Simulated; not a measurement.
# S, r2SCAN: a self-consistent calculation at fixed positions

Program: an electronic-structure code (development build), plane waves with its own PAW datasets. The system is an isolated atom, molecule or cluster in a periodic box.

## Input

Lengths are in Å, energies in eV and positions fractional. Keys for the starting density, mixing and convergence are left out.

```yaml
crystal:
  lattice:
    - [10.187793, 0.0, 0.0]
    - [0.0, 9.979703, 0.0]
    - [0.0, 0.0, 9.791468]
  atoms:
    - { symbol: S, position: [0.637121, 0.122877, 0.998167] }
kpoints:
  mp_grid: { grid: [1, 1, 1], shift: [0.0, 0.0, 0.0] }
magnetization:
  spin_polarized: false
scf:
  occupations: { method: gaussian, width: 0.2938 }
  lower_state_search: "off"
hamiltonian:
  pseudopotentials: { kind: paw }
  xc: r2scan
basis:
  ecutwfc: 500
```

## Result

- Free energy: -901.7786 eV per cell, -901.7786 eV per atom (its zero depends on the PAW datasets)
- Energy extrapolated to zero smearing: -901.5520 eV per cell
- Valence electrons: 6
- k-points at the start of the run: 1
- Spin: not polarised

Electrons near each atom are the smooth valence density's integral over a sphere (radii in Å: S 1.32). The spheres may overlap, only waves up to 11 Å⁻¹ are summed, and the values aren't ionic charges.

| Atom | Electrons |
|---|---|
| S 1 | 4.69 |

Long-wave Fourier components of the smooth valence density, as its integral over the cell times exp(-iG·r), in electrons:

| h k l | d, Å | Re | Im |
|---|---|---|---|
| 1 0 0 | 10.188 | -3.61 | 4.20 |
| 0 1 0 | 9.980 | 3.95 | -3.85 |
| 0 0 1 | 9.791 | 5.50 | 0.06 |
| 1 1 0 | 7.129 | 0.32 | 5.09 |
| 1 -1 0 | 7.129 | -5.08 | 0.46 |
| 1 0 1 | 7.060 | -3.36 | 3.82 |
| 1 0 -1 | 7.060 | -3.27 | 3.90 |
| 0 1 1 | 6.989 | 3.67 | -3.49 |
| 0 1 -1 | 6.989 | 3.59 | -3.58 |
| 1 1 1 | 5.763 | 0.24 | 4.68 |
| 1 1 -1 | 5.763 | 0.35 | 4.67 |
| 1 -1 1 | 5.763 | -4.67 | 0.36 |
| 1 -1 -1 | 5.763 | -4.66 | 0.47 |
| 2 0 0 | 5.094 | -0.66 | -4.33 |

This state isn't known to be the ground state.
